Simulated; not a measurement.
# Eu4Hg8, r2SCAN: a self-consistent calculation at fixed positions

Program: an electronic-structure code (development build), plane waves with its own PAW datasets. The cell is a known structure type with other elements put in, then strained and with its atoms displaced. It was generated, and needn't be a real material.

## Input

Lengths are in Å, energies in eV and positions fractional. Keys for the starting density, mixing and convergence are left out.

```yaml
crystal:
  lattice:
    - [7.590112, -0.132752, 0.042567]
    - [-0.08077, 4.762327, -0.065089]
    - [0.049097, -0.123388, 8.987602]
  atoms:
    - { symbol: Eu, position: [0.253238, 0.252243, 0.384717] }
    - { symbol: Eu, position: [0.243882, 0.758334, 0.890708] }
    - { symbol: Eu, position: [0.763846, 0.249439, 0.105411] }
    - { symbol: Eu, position: [0.731165, 0.752289, 0.608918] }
    - { symbol: Hg, position: [0.032077, 0.246075, 0.679791] }
    - { symbol: Hg, position: [0.468646, 0.742272, 0.177453] }
    - { symbol: Hg, position: [0.532769, 0.236259, 0.82106] }
    - { symbol: Hg, position: [0.98051, 0.74676, 0.331126] }
    - { symbol: Hg, position: [0.144888, 0.232865, 0.069434] }
    - { symbol: Hg, position: [0.346862, 0.745041, 0.574761] }
    - { symbol: Hg, position: [0.644525, 0.258891, 0.437258] }
    - { symbol: Hg, position: [0.854801, 0.750335, 0.940123] }
kpoints:
  mp_grid: { grid: [3, 4, 2], shift: [0.5, 0.5, 0.0] }
magnetization:
  spin_polarized: false
scf:
  occupations: { method: fermi_dirac }
  lower_state_search: standard
hamiltonian:
  pseudopotentials: { kind: paw }
  xc: r2scan
basis:
  ecutwfc: 500
```

## Result

- Free energy: -145717.5251 eV per cell, -12143.1271 eV per atom (its zero depends on the PAW datasets)
- Energy extrapolated to zero smearing: -145717.2108 eV per cell
- Valence electrons: 228
- k-points at the start of the run: 12
- Spin: not polarised

Electrons near each atom are the smooth valence density's integral over a sphere (radii in Å: Eu 1.40, Hg 1.40). The spheres may overlap, only waves up to 11 Å⁻¹ are summed, and the values aren't ionic charges.

| Atom | Electrons |
|---|---|
| Eu 1 | 14.76 |
| Eu 2 | 14.77 |
| Eu 3 | 14.77 |
| Eu 4 | 14.76 |
| Hg 5 | 18.58 |
| Hg 6 | 18.58 |
| Hg 7 | 18.60 |
| Hg 8 | 18.60 |
| Hg 9 | 18.73 |
| Hg 10 | 18.71 |
| Hg 11 | 18.70 |
| Hg 12 | 18.72 |

Long-wave Fourier components of the smooth valence density, as its integral over the cell times exp(-iG·r), in electrons:

| h k l | d, Å | Re | Im |
|---|---|---|---|
| 0 0 1 | 8.985 | 0.19 | 0.74 |
| 1 0 0 | 7.587 | 0.74 | -2.00 |
| 1 0 1 | 5.826 | 9.63 | -1.19 |
| 1 0 -1 | 5.767 | 11.6 | 2.76 |
| 0 1 0 | 4.759 | 1.79 | 0.14 |
| 0 0 2 | 4.492 | 14.0 | -1.52 |
| 0 1 -1 | 4.253 | 4.28 | -2.95 |
| 0 1 1 | 4.159 | 2.94 | 2.15 |
| 1 -1 0 | 4.095 | -0.33 | -0.55 |
| 1 1 0 | 3.971 | 2.99 | -2.43 |
| 1 0 2 | 3.883 | 3.74 | 6.09 |
| 1 0 -2 | 3.848 | 0.62 | 2.69 |
| 2 0 0 | 3.793 | -6.27 | -4.06 |
| 1 -1 1 | 3.768 | 2.01 | -2.96 |

This state isn't known to be the ground state.
